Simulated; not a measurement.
# Li2P2H3HgO4, PBE: a self-consistent calculation at fixed positions

Program: an electronic-structure code (development build), plane waves with its own PAW datasets. The cell is a crystal's, with a point defect. It was generated, and needn't be a real material.

## Input

Lengths are in Å, energies in eV and positions fractional. Keys for the starting density, mixing and convergence are left out.

```yaml
crystal:
  lattice:
    - [0.004404, 5.750424, 0.046057]
    - [4.917347, -2.871333, -0.014044]
    - [2.14406, -0.052189, -6.493931]
  atoms:
    - { symbol: Li, position: [0.267035, 0.008337, 0.992885] }
    - { symbol: Li, position: [0.738401, 0.989122, 0.007871] }
    - { symbol: P, position: [0.806062, 0.617159, 0.727653] }
    - { symbol: P, position: [0.191693, 0.37949, 0.264874] }
    - { symbol: H, position: [0.653545, 0.68991, 0.589919] }
    - { symbol: H, position: [0.967713, 0.312934, 0.418074] }
    - { symbol: H, position: [0.320726, 0.297927, 0.42604] }
    - { symbol: Hg, position: [0.054299, 0.692388, 0.57723] }
    - { symbol: O, position: [0.929978, 0.837015, 0.842687] }
    - { symbol: O, position: [0.098019, 0.170736, 0.131498] }
    - { symbol: O, position: [0.65757, 0.281813, 0.855697] }
    - { symbol: O, position: [0.369124, 0.709392, 0.151182] }
kpoints:
  mp_grid: { grid: [4, 4, 3], shift: [0.5, 0.0, 0.0] }
magnetization:
  spin_polarized: false
scf:
  occupations: { method: fermi_dirac }
  lower_state_search: "off"
hamiltonian:
  pseudopotentials: { kind: paw }
  xc: pbe
total_charge: -2
basis:
  ecutwfc: 420
```

## Result

- Free energy: -18030.8897 eV per cell, -1502.5741 eV per atom (its zero depends on the PAW datasets)
- Energy extrapolated to zero smearing: -18030.8059 eV per cell
- Valence electrons: 65
- k-points at the start of the run: 24
- Spin: not polarised

Electrons near each atom are the smooth valence density's integral over a sphere (radii in Å: Li 1.40, P 1.39, H 0.66, Hg 1.40, O 0.95). The spheres may overlap, only waves up to 11 Å⁻¹ are summed, and the values aren't ionic charges.

| Atom | Electrons |
|---|---|
| Li 1 | 3.16 |
| Li 2 | 3.25 |
| P 3 | 11.74 |
| P 4 | 7.26 |
| H 5 | 0.78 |
| H 6 | 0.71 |
| H 7 | 0.76 |
| Hg 8 | 19.69 |
| O 9 | 5.91 |
| O 10 | 5.84 |
| O 11 | 5.84 |
| O 12 | 5.86 |

Long-wave Fourier components of the smooth valence density, as its integral over the cell times exp(-iG·r), in electrons:

| h k l | d, Å | Re | Im |
|---|---|---|---|
| 0 0 1 | 6.497 | -0.31 | 8.47 |
| 1 0 0 | 4.912 | 20.0 | -5.64 |
| 1 -1 0 | 4.883 | -4.58 | -11.7 |
| 0 1 0 | 4.674 | -3.64 | 14.2 |
| 0 1 1 | 4.521 | 1.48 | -15.5 |
| 1 -1 -1 | 4.284 | -12.6 | 15.2 |
| 1 0 1 | 4.236 | -25.7 | 11.8 |
| 1 0 -1 | 3.663 | 1.74 | -3.51 |
| 1 -1 1 | 3.609 | 28.0 | 4.91 |
| 0 1 -1 | 3.333 | 19.5 | -9.71 |
| 0 0 2 | 3.249 | 3.68 | -10.9 |
| 0 1 2 | 3.171 | 16.4 | 8.82 |
| 1 -1 -2 | 2.956 | -7.80 | -9.40 |
| 1 0 2 | 2.918 | -7.51 | -10.9 |

This state isn't known to be the ground state.
